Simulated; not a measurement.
# Tl4Sn4, PBE: a self-consistent calculation at fixed positions

Program: an electronic-structure code (development build), plane waves with its own PAW datasets. The cell is strained, with displaced atoms. It was generated, and needn't be a real material.

## Input

Lengths are in Å, energies in eV and positions fractional. Keys for the starting density, mixing and convergence are left out.

```yaml
crystal:
  lattice:
    - [5.157755, -0.074091, 0.137054]
    - [0.043204, 5.036466, 4.244998]
    - [0.191385, -5.056348, 4.268229]
  atoms:
    - { symbol: Tl, position: [0.507214, 0.765089, 0.237448] }
    - { symbol: Tl, position: [0.434158, 0.261543, 0.771959] }
    - { symbol: Sn, position: [0.975465, 0.494108, 0.043881] }
    - { symbol: Sn, position: [0.995557, 0.944797, 0.496747] }
    - { symbol: Sn, position: [0.540611, 0.273199, 0.266425] }
    - { symbol: Sn, position: [0.517115, 0.786968, 0.796793] }
    - { symbol: Tl, position: [0.999032, 0.976791, 0.009211] }
    - { symbol: Tl, position: [0.058022, 0.530366, 0.508323] }
kpoints:
  mp_grid: { grid: [4, 3, 3], shift: [0.0, 0.0, 0.5] }
magnetization:
  spin_polarized: false
scf:
  occupations: { method: fermi_dirac, width: 0.011 }
  lower_state_search: "off"
hamiltonian:
  pseudopotentials: { kind: paw }
  xc: pbe
basis:
  ecutwfc: 420
```

## Result

- Free energy: -69871.8454 eV per cell, -8733.9807 eV per atom (its zero depends on the PAW datasets)
- Energy extrapolated to zero smearing: -69871.8440 eV per cell
- Valence electrons: 108
- k-points at the start of the run: 19
- Spin: not polarised

Electrons near each atom are the smooth valence density's integral over a sphere (radii in Å: Tl 1.40, Sn 1.40). The spheres may overlap, only waves up to 11 Å⁻¹ are summed, and the values aren't ionic charges.

| Atom | Electrons |
|---|---|
| Tl 1 | 11.35 |
| Tl 2 | 11.26 |
| Sn 3 | 12.16 |
| Sn 4 | 12.16 |
| Sn 5 | 12.11 |
| Sn 6 | 12.15 |
| Tl 7 | 11.32 |
| Tl 8 | 11.33 |

Long-wave Fourier components of the smooth valence density, as its integral over the cell times exp(-iG·r), in electrons:

| h k l | d, Å | Re | Im |
|---|---|---|---|
| 0 0 1 | 6.514 | 4.22 | -4.15 |
| 0 1 0 | 6.491 | 0.65 | 7.19 |
| 1 0 0 | 5.150 | 0.50 | -1.11 |
| 0 1 -1 | 5.045 | 0.96 | -5.07 |
| 0 1 1 | 4.252 | -2.24 | 2.97 |
| 1 0 1 | 4.163 | 2.48 | 1.99 |
| 1 1 0 | 4.080 | -2.96 | 7.18 |
| 1 -1 0 | 3.991 | 0.96 | -2.99 |
| 1 0 -1 | 3.927 | -9.49 | 6.01 |
| 1 -1 1 | 3.657 | -4.61 | 8.23 |
| 1 1 -1 | 3.553 | -4.86 | -4.48 |
| 1 1 1 | 3.369 | -3.37 | -17.0 |
| 0 0 2 | 3.257 | 0.63 | 1.59 |
| 0 2 0 | 3.246 | -1.39 | 14.4 |

This state isn't known to be the ground state.
